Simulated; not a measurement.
# S4Yb2Na2, PBE: a self-consistent calculation at fixed positions

Program: an electronic-structure code (development build), plane waves with its own PAW datasets. The cell is strained, with displaced atoms. It was generated, and needn't be a real material.

## Input

Lengths are in Å, energies in eV and positions fractional. Keys for the starting density, mixing and convergence are left out.

```yaml
crystal:
  lattice:
    - [6.016754, 3.40062, -0.11367]
    - [-1.955329, 3.313575, 0.013718]
    - [-2.089058, 1.054325, 7.002631]
  atoms:
    - { symbol: S, position: [0.128375, 0.578701, 0.79217] }
    - { symbol: S, position: [0.618158, 0.132105, 0.77491] }
    - { symbol: S, position: [0.357474, 0.885597, 0.206995] }
    - { symbol: S, position: [0.876033, 0.37523, 0.225913] }
    - { symbol: Yb, position: [0.012664, 0.987135, 0.017564] }
    - { symbol: Yb, position: [0.503296, 0.559475, 0.996357] }
    - { symbol: Na, position: [0.26289, 0.230328, 0.512787] }
    - { symbol: Na, position: [0.755863, 0.739161, 0.496536] }
kpoints:
  mp_grid: { grid: [3, 5, 3], shift: [0.0, 0.5, 0.0] }
magnetization:
  spin_polarized: false
scf:
  occupations: { method: fermi_dirac }
  lower_state_search: "off"
hamiltonian:
  pseudopotentials: { kind: paw }
  xc: pbe
basis:
  ecutwfc: 420
```

## Result

- Free energy: -34183.3727 eV per cell, -4272.9216 eV per atom (its zero depends on the PAW datasets)
- Energy extrapolated to zero smearing: -34183.1691 eV per cell
- Valence electrons: 90
- k-points at the start of the run: 23
- Spin: not polarised

Electrons near each atom are the smooth valence density's integral over a sphere (radii in Å: S 1.32, Yb 1.40, Na 1.40). The spheres may overlap, only waves up to 11 Å⁻¹ are summed, and the values aren't ionic charges.

| Atom | Electrons |
|---|---|
| S 1 | 5.35 |
| S 2 | 5.35 |
| S 3 | 5.42 |
| S 4 | 5.36 |
| Yb 5 | 22.06 |
| Yb 6 | 22.03 |
| Na 7 | 8.22 |
| Na 8 | 8.21 |

Long-wave Fourier components of the smooth valence density, as its integral over the cell times exp(-iG·r), in electrons:

| h k l | d, Å | Re | Im |
|---|---|---|---|
| 0 0 1 | 6.974 | 31.6 | -1.41 |
| 1 0 0 | 6.780 | -0.20 | -1.91 |
| 1 0 -1 | 5.414 | -0.28 | 1.44 |
| 1 0 1 | 4.449 | 0.65 | -5.37 |
| 0 1 1 | 3.715 | 2.09 | 5.31 |
| 0 1 0 | 3.702 | 1.01 | 7.05 |
| 0 0 2 | 3.487 | 36.8 | -3.91 |
| 2 0 0 | 3.390 | 20.4 | -1.91 |
| 1 0 -2 | 3.379 | 0.99 | 2.81 |
| 1 -1 -1 | 3.355 | 18.6 | 6.46 |
| 2 0 -1 | 3.312 | 35.9 | -3.98 |
| 1 1 0 | 3.298 | 18.6 | -7.25 |
| 1 -1 0 | 3.203 | 34.4 | 1.20 |
| 1 1 1 | 3.168 | 34.6 | -8.79 |

This state isn't known to be the ground state.
